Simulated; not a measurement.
# K2F6Co, PBE: a self-consistent calculation at fixed positions

Program: an electronic-structure code (development build), plane waves with its own PAW datasets. The cell is a known structure type with other elements put in, at an estimated volume. It was generated, and needn't be a real material.

## Input

Lengths are in Å, energies in eV and positions fractional. Keys for the starting density, mixing and convergence are left out.

```yaml
crystal:
  lattice:
    - [0.0, 4.349622, 4.349622]
    - [4.349622, 0.0, 4.349622]
    - [4.349622, 4.349622, 0.0]
  atoms:
    - { symbol: K, position: [0.25, 0.25, 0.25] }
    - { symbol: K, position: [0.75, 0.75, 0.75] }
    - { symbol: F, position: [0.805, 0.195, 0.195] }
    - { symbol: F, position: [0.195, 0.805, 0.195] }
    - { symbol: F, position: [0.195, 0.805, 0.805] }
    - { symbol: F, position: [0.805, 0.195, 0.805] }
    - { symbol: F, position: [0.195, 0.195, 0.805] }
    - { symbol: F, position: [0.805, 0.805, 0.195] }
    - { symbol: Co, position: [0.0, 0.0, 0.0] }
kpoints:
  mp_grid: { grid: [4, 4, 4], shift: [0.0, 0.0, 0.0] }
magnetization:
  spin_polarized: false
scf:
  occupations: { method: fermi_dirac }
  lower_state_search: "off"
hamiltonian:
  pseudopotentials: { kind: paw }
  xc: pbe
basis:
  ecutwfc: 420
```

## Result

- Free energy: -13054.8461 eV per cell, -1450.5385 eV per atom (its zero depends on the PAW datasets)
- Energy extrapolated to zero smearing: -13054.7127 eV per cell
- Valence electrons: 77
- k-points at the start of the run: 8
- Spin: not polarised

Electrons near each atom are the smooth valence density's integral over a sphere (radii in Å: K 1.40, F 0.96, Co 1.39). The spheres may overlap, only waves up to 11 Å⁻¹ are summed, and the values aren't ionic charges.

| Atom | Electrons |
|---|---|
| K 1 | 7.79 |
| K 2 | 7.79 |
| F 3 | 6.76 |
| F 4 | 6.76 |
| F 5 | 6.76 |
| F 6 | 6.76 |
| F 7 | 6.76 |
| F 8 | 6.76 |
| Co 9 | 20.81 |

Long-wave Fourier components of the smooth valence density, as its integral over the cell times exp(-iG·r), in electrons:

| h k l | d, Å | Re | Im |
|---|---|---|---|
| 0 0 1 | 5.022 | 27.9 | 0.00 |
| 0 1 0 | 5.022 | 27.9 | 0.00 |
| 1 0 0 | 5.022 | 27.9 | 0.00 |
| 1 1 1 | 5.022 | 27.9 | 0.00 |
| 0 1 1 | 4.350 | 16.7 | 0.00 |
| 1 0 1 | 4.350 | 16.7 | 0.00 |
| 1 1 0 | 4.350 | 16.7 | 0.00 |
| 0 1 -1 | 3.076 | 16.7 | 0.00 |
| 1 0 -1 | 3.076 | 16.7 | 0.00 |
| 1 1 2 | 3.076 | 16.7 | 0.00 |
| 1 2 1 | 3.076 | 16.7 | 0.00 |
| 1 -1 0 | 3.076 | 16.7 | 0.00 |
| 2 1 1 | 3.076 | 16.7 | 0.00 |
| 0 1 2 | 2.623 | 9.54 | 0.00 |

This state isn't known to be the ground state.
